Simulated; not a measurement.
# Tl2Bi2S4, PBE: a self-consistent calculation at fixed positions

Program: an electronic-structure code (development build), plane waves with its own PAW datasets. The cell is strained, with displaced atoms. It was generated, and needn't be a real material.

## Input

Lengths are in Å, energies in eV and positions fractional. Keys for the starting density, mixing and convergence are left out.

```yaml
crystal:
  lattice:
    - [6.209036, 3.636093, 0.025078]
    - [-2.017346, 3.545451, -0.018923]
    - [2.108761, 1.195779, 7.370366]
  atoms:
    - { symbol: Tl, position: [0.034675, 0.524195, 0.503299] }
    - { symbol: Tl, position: [0.535644, 0.040009, 0.516889] }
    - { symbol: Bi, position: [0.983877, 0.909871, 0.012985] }
    - { symbol: Bi, position: [0.469513, 0.461591, 0.006893] }
    - { symbol: S, position: [0.264763, 0.45526, 0.757873] }
    - { symbol: S, position: [0.760995, 0.01656, 0.758107] }
    - { symbol: S, position: [0.221357, 0.936943, 0.233495] }
    - { symbol: S, position: [0.756058, 0.500913, 0.241327] }
kpoints:
  mp_grid: { grid: [3, 5, 3], shift: [0.0, 0.0, 0.5] }
magnetization:
  spin_polarized: false
scf:
  occupations: { method: fermi_dirac }
  lower_state_search: "off"
hamiltonian:
  pseudopotentials: { kind: paw }
  xc: pbe
basis:
  ecutwfc: 420
```

## Result

- Free energy: -51292.0117 eV per cell, -6411.5015 eV per atom (its zero depends on the PAW datasets)
- Energy extrapolated to zero smearing: -51292.0077 eV per cell
- Valence electrons: 80
- k-points at the start of the run: 23
- Spin: not polarised

Electrons near each atom are the smooth valence density's integral over a sphere (radii in Å: Tl 1.40, Bi 1.40, S 1.32). The spheres may overlap, only waves up to 11 Å⁻¹ are summed, and the values aren't ionic charges.

| Atom | Electrons |
|---|---|
| Tl 1 | 11.21 |
| Tl 2 | 11.22 |
| Bi 3 | 12.62 |
| Bi 4 | 12.56 |
| S 5 | 5.21 |
| S 6 | 5.18 |
| S 7 | 5.24 |
| S 8 | 5.22 |

Long-wave Fourier components of the smooth valence density, as its integral over the cell times exp(-iG·r), in electrons:

| h k l | d, Å | Re | Im |
|---|---|---|---|
| 0 0 1 | 7.362 | 4.67 | -0.12 |
| 1 0 0 | 6.827 | 1.19 | -0.95 |
| 1 0 1 | 6.048 | 0.07 | -3.93 |
| 1 0 -1 | 4.365 | 0.25 | 0.98 |
| 0 1 0 | 4.079 | -1.61 | 2.18 |
| 1 0 2 | 3.776 | -0.48 | -0.50 |
| 0 0 2 | 3.681 | 21.1 | -4.81 |
| 0 1 -1 | 3.582 | -3.96 | 2.72 |
| 2 0 1 | 3.554 | 0.65 | 11.7 |
| 0 1 1 | 3.554 | 2.27 | 4.35 |
| 1 1 0 | 3.524 | 2.33 | 16.3 |
| 1 -1 0 | 3.479 | 1.37 | -4.27 |
| 2 0 0 | 3.413 | 18.5 | -1.45 |
| 1 1 1 | 3.390 | 17.4 | -0.76 |

This state isn't known to be the ground state.
